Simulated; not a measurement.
# Ca8In4, r2SCAN: a self-consistent calculation at fixed positions

Program: an electronic-structure code (development build), plane waves with its own PAW datasets. The cell matches entry 7222694 of the Crystallography Open Database, at 1.022 times its volume per atom.

## Input

Lengths are in Å, energies in eV and positions fractional. Keys for the starting density, mixing and convergence are left out.

```yaml
crystal:
  lattice:
    - [7.327386, 0.0, 0.0]
    - [0.0, 5.409978, 0.0]
    - [0.0, 0.0, 10.061937]
  atoms:
    - { symbol: Ca, position: [0.03433, 0.25, 0.70169] }
    - { symbol: Ca, position: [0.46567, 0.75, 0.20169] }
    - { symbol: Ca, position: [0.53433, 0.25, 0.79831] }
    - { symbol: Ca, position: [0.96567, 0.75, 0.29831] }
    - { symbol: In, position: [0.22444, 0.25, 0.38657] }
    - { symbol: In, position: [0.27556, 0.75, 0.88657] }
    - { symbol: In, position: [0.72444, 0.25, 0.11343] }
    - { symbol: In, position: [0.77556, 0.75, 0.61343] }
    - { symbol: Ca, position: [0.1739, 0.25, 0.06482] }
    - { symbol: Ca, position: [0.3261, 0.75, 0.56482] }
    - { symbol: Ca, position: [0.6739, 0.25, 0.43518] }
    - { symbol: Ca, position: [0.8261, 0.75, 0.93518] }
kpoints:
  mp_grid: { grid: [3, 4, 2], shift: [0.5, 0.0, 0.5] }
magnetization:
  spin_polarized: false
scf:
  occupations: { method: fermi_dirac }
  lower_state_search: "off"
hamiltonian:
  pseudopotentials: { kind: paw }
  xc: r2scan
basis:
  ecutwfc: 500
```

## Result

- Free energy: -37026.3223 eV per cell, -3085.5269 eV per atom (its zero depends on the PAW datasets)
- Energy extrapolated to zero smearing: -37026.1615 eV per cell
- Valence electrons: 132
- k-points at the start of the run: 6
- Spin: not polarised

Electrons near each atom are the smooth valence density's integral over a sphere (radii in Å: Ca 1.40, In 1.40). The spheres may overlap, only waves up to 11 Å⁻¹ are summed, and the values aren't ionic charges.

| Atom | Electrons |
|---|---|
| Ca 1 | 8.33 |
| Ca 2 | 8.33 |
| Ca 3 | 8.33 |
| Ca 4 | 8.33 |
| In 5 | 11.47 |
| In 6 | 11.47 |
| In 7 | 11.47 |
| In 8 | 11.47 |
| Ca 9 | 8.37 |
| Ca 10 | 8.37 |
| Ca 11 | 8.37 |
| Ca 12 | 8.37 |

Long-wave Fourier components of the smooth valence density, as its integral over the cell times exp(-iG·r), in electrons:

| h k l | d, Å | Re | Im |
|---|---|---|---|
| 1 0 1 | 5.923 | -1.12 | 0.00 |
| 1 0 -1 | 5.923 | -1.12 | 0.00 |
| 0 0 2 | 5.031 | 1.99 | 0.00 |
| 0 1 1 | 4.765 | -10.3 | 0.00 |
| 0 1 -1 | 4.765 | 10.3 | 0.00 |
| 1 0 2 | 4.147 | 16.3 | 0.00 |
| 1 0 -2 | 4.147 | -16.3 | 0.00 |
| 1 1 1 | 3.995 | 7.69 | 0.00 |
| 1 1 -1 | 3.995 | 7.69 | 0.00 |
| 1 -1 1 | 3.995 | -7.69 | 0.00 |
| 1 -1 -1 | 3.995 | -7.69 | 0.00 |
| 2 0 0 | 3.664 | -25.4 | 0.00 |
| 2 0 1 | 3.443 | -5.21 | 0.00 |
| 2 0 -1 | 3.443 | 5.21 | 0.00 |

This state isn't known to be the ground state.
